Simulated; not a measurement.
# Ba8Sb8Zn4, a composed functional: a self-consistent calculation at fixed positions

Program: an electronic-structure code (development build), plane waves with its own PAW datasets. The cell is strained, with displaced atoms. It was generated, and needn't be a real material.

## Input

Lengths are in Å, energies in eV and positions fractional. Keys for the starting density, mixing and convergence are left out.

```yaml
crystal:
  lattice:
    - [-7.167187, 3.64685, 10.59755]
    - [-0.003267, -7.299223, -0.000309]
    - [7.152571, 3.652971, 3.520515]
  atoms:
    - { symbol: Ba, position: [0.31599, 0.366491, 0.035748] }
    - { symbol: Ba, position: [0.811904, 0.890161, 0.546983] }
    - { symbol: Ba, position: [0.175403, 0.120792, 0.462932] }
    - { symbol: Ba, position: [0.68477, 0.614501, 0.956518] }
    - { symbol: Ba, position: [0.068873, 0.736426, 0.792961] }
    - { symbol: Ba, position: [0.566571, 0.228209, 0.290627] }
    - { symbol: Ba, position: [0.431345, 0.773038, 0.698758] }
    - { symbol: Ba, position: [0.936015, 0.278122, 0.212069] }
    - { symbol: Sb, position: [0.446078, 0.270174, 0.675327] }
    - { symbol: Sb, position: [0.94423, 0.770072, 0.175321] }
    - { symbol: Sb, position: [0.058137, 0.244028, 0.835882] }
    - { symbol: Sb, position: [0.555152, 0.737646, 0.335289] }
    - { symbol: Sb, position: [0.19771, 0.594647, 0.40355] }
    - { symbol: Sb, position: [0.703399, 0.100987, 0.917484] }
    - { symbol: Sb, position: [0.308121, 0.90861, 0.087045] }
    - { symbol: Sb, position: [0.800378, 0.413931, 0.593415] }
    - { symbol: Zn, position: [0.365946, 0.877715, 0.381342] }
    - { symbol: Zn, position: [0.872345, 0.379299, 0.874458] }
    - { symbol: Zn, position: [0.120349, 0.627796, 0.128625] }
    - { symbol: Zn, position: [0.623812, 0.112338, 0.619763] }
kpoints:
  mp_grid: { grid: [2, 3, 3], shift: [0.0, 0.5, 0.5] }
magnetization:
  spin_polarized: false
scf:
  occupations: { method: fermi_dirac }
  lower_state_search: "off"
hamiltonian:
  pseudopotentials: { kind: paw }
  xc: { exchange: r2scan, correlation: pbe }
basis:
  ecutwfc: 500
```

## Result

- Free energy: -113023.1020 eV per cell, -5651.1551 eV per atom (its zero depends on the PAW datasets)
- Energy extrapolated to zero smearing: -113023.0990 eV per cell
- Valence electrons: 248
- k-points at the start of the run: 10
- Spin: not polarised

Electrons near each atom are the smooth valence density's integral over a sphere (radii in Å: Ba 1.40, Sb 1.40, Zn 1.40). The spheres may overlap, only waves up to 11 Å⁻¹ are summed, and the values aren't ionic charges.

| Atom | Electrons |
|---|---|
| Ba 1 | 7.34 |
| Ba 2 | 7.34 |
| Ba 3 | 7.33 |
| Ba 4 | 7.34 |
| Ba 5 | 7.32 |
| Ba 6 | 7.33 |
| Ba 7 | 7.33 |
| Ba 8 | 7.32 |
| Sb 9 | 13.15 |
| Sb 10 | 13.16 |
| Sb 11 | 13.17 |
| Sb 12 | 13.17 |
| Sb 13 | 13.21 |
| Sb 14 | 13.18 |
| Sb 15 | 13.15 |
| Sb 16 | 13.17 |
| Zn 17 | 11.14 |
| Zn 18 | 11.14 |
| Zn 19 | 11.14 |
| Zn 20 | 11.15 |

Long-wave Fourier components of the smooth valence density, as its integral over the cell times exp(-iG·r), in electrons:

| h k l | d, Å | Re | Im |
|---|---|---|---|
| 1 0 0 | 12.674 | 0.51 | 0.12 |
| 0 0 1 | 7.896 | -0.24 | -0.02 |
| 1 0 -1 | 7.155 | 55.8 | 1.52 |
| 0 1 -1 | 6.505 | -54.6 | -2.21 |
| 1 -1 0 | 6.500 | -51.2 | -1.08 |
| 2 0 0 | 6.337 | -2.40 | -0.13 |
| 1 0 1 | 6.324 | -0.80 | -1.13 |
| 1 -1 1 | 6.323 | 0.17 | -0.61 |
| 0 1 0 | 6.321 | 0.30 | -0.18 |
| 1 1 -1 | 5.367 | -2.00 | 0.77 |
| 2 -1 0 | 5.364 | -0.36 | 0.40 |
| 2 0 -1 | 5.309 | 0.78 | 2.97 |
| 2 -1 1 | 5.074 | 0.33 | 0.23 |
| 1 1 0 | 5.074 | -1.79 | -0.59 |

This state isn't known to be the ground state.
